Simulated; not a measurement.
# NdO6C3H3, PBE: a self-consistent calculation at fixed positions

Program: an electronic-structure code (development build), plane waves with its own PAW datasets. The cell is disordered. It was generated, and needn't be a real material.

## Input

Lengths are in Å, energies in eV and positions fractional. Keys for the starting density, mixing and convergence are left out.

```yaml
crystal:
  lattice:
    - [4.788513, -0.605312, -0.532203]
    - [-0.62113, 5.537356, 0.041369]
    - [0.307878, -0.564547, 5.072148]
  atoms:
    - { symbol: Nd, position: [0.581109, 0.237742, 0.920602] }
    - { symbol: O, position: [0.657441, 0.756973, 0.687717] }
    - { symbol: O, position: [0.994211, 0.6435, 0.74307] }
    - { symbol: O, position: [0.060467, 0.926766, 0.09185] }
    - { symbol: O, position: [0.012386, 0.992845, 0.708682] }
    - { symbol: O, position: [0.854232, 0.051287, 0.377158] }
    - { symbol: O, position: [0.485765, 0.491007, 0.425099] }
    - { symbol: C, position: [0.923577, 0.707317, 0.370451] }
    - { symbol: C, position: [0.080275, 0.386634, 0.308229] }
    - { symbol: C, position: [0.383959, 0.916681, 0.379454] }
    - { symbol: H, position: [0.789853, 0.414416, 0.48603] }
    - { symbol: H, position: [0.4983, 0.688156, 0.076116] }
    - { symbol: H, position: [0.32838, 0.775077, 0.720085] }
kpoints:
  mp_grid: { grid: [4, 4, 4], shift: [0.5, 0.5, 0.0] }
magnetization:
  spin_polarized: false
scf:
  occupations: { method: fermi_dirac }
  lower_state_search: "off"
hamiltonian:
  pseudopotentials: { kind: paw }
  xc: pbe
basis:
  ecutwfc: 420
```

## Result

- Free energy: -11498.6215 eV per cell, -884.5093 eV per atom (its zero depends on the PAW datasets)
- Energy extrapolated to zero smearing: -11498.2260 eV per cell
- Valence electrons: 65
- k-points at the start of the run: 32
- Spin: not polarised

Electrons near each atom are the smooth valence density's integral over a sphere (radii in Å: Nd 1.40, O 0.95, C 1.06, H 0.66). The spheres may overlap, only waves up to 11 Å⁻¹ are summed, and the values aren't ionic charges.

| Atom | Electrons |
|---|---|
| Nd 1 | 11.26 |
| O 2 | 5.34 |
| O 3 | 5.36 |
| O 4 | 5.30 |
| O 5 | 5.32 |
| O 6 | 5.32 |
| O 7 | 5.35 |
| C 8 | 3.10 |
| C 9 | 3.10 |
| C 10 | 3.00 |
| H 11 | 0.50 |
| H 12 | 0.47 |
| H 13 | 0.46 |

Long-wave Fourier components of the smooth valence density, as the integral over the cell of the density times exp(-iG·r), in electrons:

| h k l | d, Å | Re | Im |
|---|---|---|---|
| 0 1 0 | 5.377 | 6.24 | 3.68 |
| 0 0 1 | 5.072 | -4.64 | 4.04 |
| 1 0 0 | 4.711 | 4.12 | 8.48 |
| 1 -1 0 | 4.059 | 7.10 | -8.01 |
| 0 1 -1 | 3.935 | 7.78 | -7.50 |
| 1 0 -1 | 3.566 | 2.55 | -0.55 |
| 0 1 1 | 3.485 | -0.12 | -6.86 |
| 1 0 1 | 3.348 | -6.25 | -2.32 |
| 1 -1 1 | 3.228 | -0.17 | -10.1 |
| 1 1 0 | 3.185 | 9.52 | 8.19 |
| 1 -1 -1 | 3.114 | -11.6 | -9.27 |
| 1 1 -1 | 2.848 | 4.23 | 7.98 |
| 0 2 0 | 2.688 | 2.11 | -0.26 |
| 1 -2 0 | 2.622 | 3.67 | -3.76 |

This state isn't known to be the ground state. Spin polarisation was switched off, and a magnetic state may lie much lower.
